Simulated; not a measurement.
# Lu2Si2Al, a composed functional: a self-consistent calculation at fixed positions

Program: an electronic-structure code (development build), plane waves with its own PAW datasets. The cell is strained, with displaced atoms. It was generated, and needn't be a real material.

## Input

Lengths are in Å, energies in eV and positions fractional. Keys for the starting density, mixing and convergence are left out.

```yaml
crystal:
  lattice:
    - [-0.021044, -0.001594, 3.991869]
    - [4.135909, -2.838005, 1.97493]
    - [4.155425, 2.835733, -2.019195]
  atoms:
    - { symbol: Lu, position: [0.514804, 0.703365, 0.718888] }
    - { symbol: Lu, position: [0.497708, 0.291677, 0.291814] }
    - { symbol: Si, position: [0.815394, 0.710178, 0.313198] }
    - { symbol: Si, position: [0.226023, 0.284842, 0.705805] }
    - { symbol: Al, position: [0.997412, 0.00532, 0.004419] }
kpoints:
  mp_grid: { grid: [6, 4, 4], shift: [0.0, 0.5, 0.0] }
magnetization:
  spin_polarized: false
scf:
  occupations: { method: gaussian, width: 0.028 }
  lower_state_search: "off"
hamiltonian:
  pseudopotentials: { kind: paw }
  xc: { exchange: slater, correlation: lyp }
basis:
  ecutwfc: 420
```

## Result

- Free energy: -30492.5693 eV per cell, -6098.5139 eV per atom (its zero depends on the PAW datasets)
- Energy extrapolated to zero smearing: -30492.5688 eV per cell
- Valence electrons: 61
- k-points at the start of the run: 48
- Spin: not polarised

Electrons near each atom are the smooth valence density's integral over a sphere (radii in Å: Lu 1.40, Si 1.40, Al 1.40). The spheres may overlap, only waves up to 11 Å⁻¹ are summed, and the values aren't ionic charges.

| Atom | Electrons |
|---|---|
| Lu 1 | 23.02 |
| Lu 2 | 23.02 |
| Si 3 | 3.58 |
| Si 4 | 3.60 |
| Al 5 | 2.21 |

Long-wave Fourier components of the smooth valence density, as its integral over the cell times exp(-iG·r), in electrons:

| h k l | d, Å | Re | Im |
|---|---|---|---|
| 0 1 0 | 4.683 | -11.1 | -0.25 |
| 0 0 1 | 4.680 | -9.58 | 0.37 |
| 0 1 1 | 4.146 | -29.7 | 0.37 |
| 1 0 -1 | 3.612 | 8.15 | 0.24 |
| 1 1 0 | 3.582 | 6.00 | 0.19 |
| 1 1 -1 | 3.266 | -34.5 | -0.40 |
| 1 0 0 | 3.263 | -34.4 | 1.33 |
| 0 1 -1 | 2.836 | 31.9 | 1.50 |
| 1 0 -2 | 2.576 | 27.7 | 0.76 |
| 1 -1 -1 | 2.575 | 26.7 | -0.57 |
| 1 2 0 | 2.555 | 27.5 | -0.25 |
| 1 1 1 | 2.553 | 28.3 | -1.68 |
| 0 2 1 | 2.485 | 21.3 | -0.07 |
| 0 1 2 | 2.484 | 19.9 | -1.01 |

This state isn't known to be the ground state.
